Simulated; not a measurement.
# SrSb2Au6, PBE: a self-consistent calculation at fixed positions

Program: an electronic-structure code (development build), plane waves with its own PAW datasets. The cell is a known structure type with other elements put in, at an estimated volume. It was generated, and needn't be a real material.

## Input

Lengths are in Å, energies in eV and positions fractional. Keys for the starting density, mixing and convergence are left out.

```yaml
crystal:
  lattice:
    - [3.054272, 5.290151, 0.0]
    - [-3.054272, 5.290151, 0.0]
    - [0.0, 0.0, 6.216871]
  atoms:
    - { symbol: Sr, position: [0.0, 0.0, 0.0] }
    - { symbol: Sb, position: [0.33333, 0.33334, 0.5] }
    - { symbol: Sb, position: [0.66667, 0.66666, 0.5] }
    - { symbol: Au, position: [0.3798, 0.6202, 0.3035] }
    - { symbol: Au, position: [0.0, 0.3798, 0.3035] }
    - { symbol: Au, position: [0.6202, 0.0, 0.3035] }
    - { symbol: Au, position: [0.0, 0.6202, 0.6965] }
    - { symbol: Au, position: [0.6202, 0.3798, 0.6965] }
    - { symbol: Au, position: [0.3798, 0.0, 0.6965] }
kpoints:
  mp_grid: { grid: [4, 4, 3], shift: [0.0, 0.0, 0.0] }
magnetization:
  spin_polarized: false
scf:
  occupations: { method: fermi_dirac }
  lower_state_search: "off"
hamiltonian:
  pseudopotentials: { kind: paw }
  xc: pbe
basis:
  ecutwfc: 420
```

## Result

- Free energy: -95391.3862 eV per cell, -10599.0429 eV per atom (its zero depends on the PAW datasets)
- Energy extrapolated to zero smearing: -95391.3279 eV per cell
- Valence electrons: 154
- k-points at the start of the run: 9
- Spin: not polarised

Electrons near each atom are the smooth valence density's integral over a sphere (radii in Å: Sr 1.40, Sb 1.40, Au 1.40). The spheres may overlap, only waves up to 11 Å⁻¹ are summed, and the values aren't ionic charges.

| Atom | Electrons |
|---|---|
| Sr 1 | 8.15 |
| Sb 2 | 14.98 |
| Sb 3 | 14.98 |
| Au 4 | 18.37 |
| Au 5 | 18.37 |
| Au 6 | 18.37 |
| Au 7 | 18.37 |
| Au 8 | 18.37 |
| Au 9 | 18.37 |

Long-wave Fourier components of the smooth valence density, as its integral over the cell times exp(-iG·r), in electrons:

| h k l | d, Å | Re | Im |
|---|---|---|---|
| 0 0 1 | 6.217 | -51.1 | 0.00 |
| 1 1 0 | 5.290 | -19.5 | 0.00 |
| 0 1 0 | 5.290 | -19.5 | 0.00 |
| 1 0 0 | 5.290 | -19.5 | 0.00 |
| 0 1 1 | 4.029 | 21.2 | 0.00 |
| 0 1 -1 | 4.029 | 21.2 | 0.00 |
| 1 0 1 | 4.029 | 21.2 | 0.00 |
| 1 0 -1 | 4.029 | 21.2 | 0.00 |
| 1 1 1 | 4.029 | 21.2 | 0.00 |
| 1 1 -1 | 4.029 | 21.2 | 0.00 |
| 0 0 2 | 3.108 | -33.4 | 0.00 |
| 1 2 0 | 3.054 | -10.4 | 0.00 |
| 1 -1 0 | 3.054 | -10.4 | 0.00 |
| 2 1 0 | 3.054 | -10.4 | 0.00 |

This state isn't known to be the ground state.
